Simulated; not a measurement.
# Yb3P3, r2SCAN +U: a self-consistent calculation at fixed positions

Program: an electronic-structure code (development build), plane waves with its own PAW datasets. The cell is a slab in vacuum. It was generated, and needn't be a real material.

## Input

Lengths are in Å, energies in eV and positions fractional. Keys for the starting density, mixing and convergence are left out.

```yaml
crystal:
  lattice:
    - [3.904863, 0.0, 0.0]
    - [-2.044961, 3.359728, 0.0]
    - [0.0, 0.0, 21.868165]
  atoms:
    - { symbol: Yb, position: [0.457614, 0.567831, 0.021833], spin: 1.0 }
    - { symbol: Yb, position: [0.08372, 0.926947, 0.1808], spin: 1.0 }
    - { symbol: Yb, position: [0.865232, 0.347442, 0.331429], spin: 1.0 }
    - { symbol: P, position: [0.763889, 0.238562, 0.115683], spin: 0.0 }
    - { symbol: P, position: [0.448104, 0.604443, 0.247189], spin: 0.0 }
    - { symbol: P, position: [0.025955, 0.859896, 0.40779], spin: 0.0 }
kpoints:
  mp_grid: { grid: [5, 5, 1], shift: [0.0, 0.0, 0.0] }
magnetization:
  spin_polarized: true
scf:
  occupations: { method: fermi_dirac }
hamiltonian:
  pseudopotentials: { kind: paw }
  xc: r2scan
  hubbard:
    projectors: all-electron-ortho-atomic
    sites: [{ species: Yb, l: f, u_eff: 4.76 }]
basis:
  ecutwfc: 500
```

## Result

- Free energy: -43697.0067 eV per cell, -7282.8344 eV per atom (its zero depends on the PAW datasets)
- Energy extrapolated to zero smearing: -43696.9534 eV per cell
- Valence electrons: 87
- k-points at the start of the run: 13
- Spin: collinear
- Total spin moment of the cell: about 2.5 μB

Electrons near each atom are the smooth valence density's integral over a sphere (radii in Å: Yb 1.40, P 1.39). The spheres may overlap, only waves up to 11 Å⁻¹ are summed, and the values aren't ionic charges. The spin moments are the program's own, from other spheres that don't overlap.

| Atom | Electrons | Spin moment, μB |
|---|---|---|
| Yb 1 | 22.02 | -0.04 |
| Yb 2 | 22.08 | 0.97 |
| Yb 3 | 21.95 | 0.99 |
| P 4 | 4.63 | -0.04 |
| P 5 | 4.72 | 0.02 |
| P 6 | 4.24 | 0.46 |

Long-wave Fourier components of the smooth valence density, as its integral over the cell times exp(-iG·r), in electrons:

| h k l | d, Å | Re | Im |
|---|---|---|---|
| 0 0 1 | 21.868 | 21.5 | -56.4 |
| 0 0 2 | 10.934 | -6.94 | -4.84 |
| 0 0 3 | 7.289 | 18.9 | -5.78 |
| 0 0 4 | 5.467 | 2.30 | -6.86 |
| 0 0 5 | 4.374 | 20.8 | 12.3 |
| 0 0 6 | 3.645 | 40.0 | -20.1 |
| 1 -1 0 | 3.416 | 5.99 | -0.87 |
| 1 -1 1 | 3.375 | 14.5 | 10.0 |
| 1 -1 -1 | 3.375 | 32.0 | 1.89 |
| 0 1 0 | 3.360 | -10.7 | 1.56 |
| 1 0 0 | 3.336 | 9.72 | 0.89 |
| 0 1 1 | 3.321 | -8.91 | 11.9 |
| 0 1 -1 | 3.321 | -1.84 | 16.4 |
| 1 0 1 | 3.297 | -14.3 | -32.8 |

A later search on this cell and these settings reached a lower state, so the state above isn't the ground state.
